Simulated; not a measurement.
# HSnTlCa, LDA: a self-consistent calculation at fixed positions

Program: an electronic-structure code (development build), plane waves with its own PAW datasets. The cell is a known structure type with other elements put in, then strained and with its atoms displaced. It was generated, and needn't be a real material.

## Input

Lengths are in Å, energies in eV and positions fractional. Keys for the starting density, mixing and convergence are left out.

```yaml
crystal:
  lattice:
    - [2.28928, 3.91218, -0.054022]
    - [-2.271719, 3.902041, -0.022657]
    - [-0.035533, -0.050153, 5.156686]
  atoms:
    - { symbol: H, position: [0.669584, 0.667768, 0.964294] }
    - { symbol: Sn, position: [0.345013, 0.318751, 0.446577] }
    - { symbol: Tl, position: [0.656388, 0.68382, 0.624443] }
    - { symbol: Ca, position: [0.018165, 0.990537, 0.996668] }
kpoints:
  mp_grid: { grid: [5, 5, 4], shift: [0.0, 0.5, 0.0] }
magnetization:
  spin_polarized: false
scf:
  occupations: { method: cold, width: 0.0105 }
  lower_state_search: "off"
hamiltonian:
  pseudopotentials: { kind: paw }
  xc: lda
basis:
  ecutwfc: 420
```

## Result

- Free energy: -18814.9691 eV per cell, -4703.7423 eV per atom (its zero depends on the PAW datasets)
- Energy extrapolated to zero smearing: -18814.9691 eV per cell
- Valence electrons: 38
- k-points at the start of the run: 51
- Spin: not polarised

Electrons near each atom are the smooth valence density's integral over a sphere (radii in Å: H 0.66, Sn 1.40, Tl 1.40, Ca 1.40). The spheres may overlap, only waves up to 11 Å⁻¹ are summed, and the values aren't ionic charges.

| Atom | Electrons |
|---|---|
| H 1 | 0.64 |
| Sn 2 | 12.38 |
| Tl 3 | 11.62 |
| Ca 4 | 8.36 |

Long-wave Fourier components of the smooth valence density, as its integral over the cell times exp(-iG·r), in electrons:

| h k l | d, Å | Re | Im |
|---|---|---|---|
| 0 0 1 | 5.156 | -9.42 | 3.83 |
| 1 0 0 | 3.946 | -4.24 | -1.03 |
| 0 1 0 | 3.931 | -1.46 | 0.06 |
| 1 1 0 | 3.906 | -3.61 | 0.10 |
| 1 0 -1 | 3.167 | 19.6 | 3.46 |
| 1 1 -1 | 3.143 | 5.44 | -2.20 |
| 0 1 1 | 3.129 | 3.46 | 2.69 |
| 0 1 -1 | 3.123 | 18.1 | 4.27 |
| 1 0 1 | 3.101 | 5.98 | 1.10 |
| 1 1 1 | 3.085 | 18.8 | -4.55 |
| 0 0 2 | 2.578 | 10.9 | -0.93 |
| 1 -1 0 | 2.280 | 15.4 | -0.93 |
| 2 1 0 | 2.266 | 15.4 | -0.96 |
| 1 2 0 | 2.257 | 15.3 | -0.04 |

This state isn't known to be the ground state.
